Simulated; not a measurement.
# Cu4S8, a composed functional: a self-consistent calculation at fixed positions

Program: an electronic-structure code (development build), plane waves with its own PAW datasets. The cell matches entry 2101637 of the Crystallography Open Database, at 0.965 times its volume per atom. It carries a charge of +2 e.

## Input

Lengths are in Å, energies in eV and positions fractional. Keys for the starting density, mixing and convergence are left out.

```yaml
crystal:
  lattice:
    - [5.63746699, 0.0, 0.0]
    - [0.0, 5.63647866, 0.0]
    - [0.00098834, 0.0, 5.63746699]
  atoms:
    - { symbol: Cu, position: [0.7475, 0.1, 0.4975] }
    - { symbol: Cu, position: [0.2525, 0.6, 0.5025] }
    - { symbol: Cu, position: [0.2483, 0.103, 0.0019] }
    - { symbol: Cu, position: [0.7517, 0.603, 0.9981] }
    - { symbol: S, position: [0.853, 0.998, 0.106] }
    - { symbol: S, position: [0.147, 0.498, 0.894] }
    - { symbol: S, position: [0.137, 0.993, 0.606] }
    - { symbol: S, position: [0.863, 0.493, 0.394] }
    - { symbol: S, position: [0.644, 0.208, 0.896] }
    - { symbol: S, position: [0.356, 0.708, 0.104] }
    - { symbol: S, position: [0.3471, 0.204, 0.397] }
    - { symbol: S, position: [0.6529, 0.704, 0.603] }
kpoints:
  mp_grid: { grid: [3, 3, 3], shift: [0.0, 0.0, 0.0] }
magnetization:
  spin_polarized: false
scf:
  occupations: { method: gaussian, width: 0.0417 }
  lower_state_search: "off"
hamiltonian:
  pseudopotentials: { kind: paw }
  xc: { exchange: rpw86, correlation: lda }
total_charge: 2
basis:
  ecutwfc: 420
```

## Result

- Free energy: -34225.5560 eV per cell, -2852.1297 eV per atom (its zero depends on the PAW datasets)
- Energy extrapolated to zero smearing: -34225.5450 eV per cell
- Valence electrons: 122
- k-points at the start of the run: 10
- Spin: not polarised

Electrons near each atom are the smooth valence density's integral over a sphere (radii in Å: Cu 1.40, S 1.32). The spheres may overlap, only waves up to 11 Å⁻¹ are summed, and the values aren't ionic charges.

| Atom | Electrons |
|---|---|
| Cu 1 | 18.64 |
| Cu 2 | 18.64 |
| Cu 3 | 18.63 |
| Cu 4 | 18.63 |
| S 5 | 5.47 |
| S 6 | 5.47 |
| S 7 | 5.47 |
| S 8 | 5.47 |
| S 9 | 5.46 |
| S 10 | 5.46 |
| S 11 | 5.46 |
| S 12 | 5.46 |

Long-wave Fourier components of the smooth valence density, as the integral over the cell of the density times exp(-iG·r), in electrons:

| h k l | d, Å | Re | Im |
|---|---|---|---|
| 0 0 1 | 5.638 | -0.03 | 0.00 |
| 1 0 0 | 5.638 | 0.42 | 0.00 |
| 1 0 1 | 3.987 | 0.36 | 0.00 |
| 1 0 -1 | 3.986 | 0.28 | 0.00 |
| 0 1 1 | 3.986 | -0.61 | -0.82 |
| 0 1 -1 | 3.986 | 0.61 | 0.82 |
| 1 1 0 | 3.986 | -0.51 | 0.44 |
| 1 -1 0 | 3.986 | 0.51 | 0.44 |
| 1 1 1 | 3.255 | -29.1 | -39.0 |
| 1 -1 1 | 3.255 | 29.1 | -39.0 |
| 1 1 -1 | 3.254 | -28.6 | -39.4 |
| 1 -1 -1 | 3.254 | 28.6 | -39.4 |
| 0 0 2 | 2.819 | 61.2 | 0.00 |
| 2 0 0 | 2.819 | -61.2 | 0.00 |

This state isn't known to be the ground state.
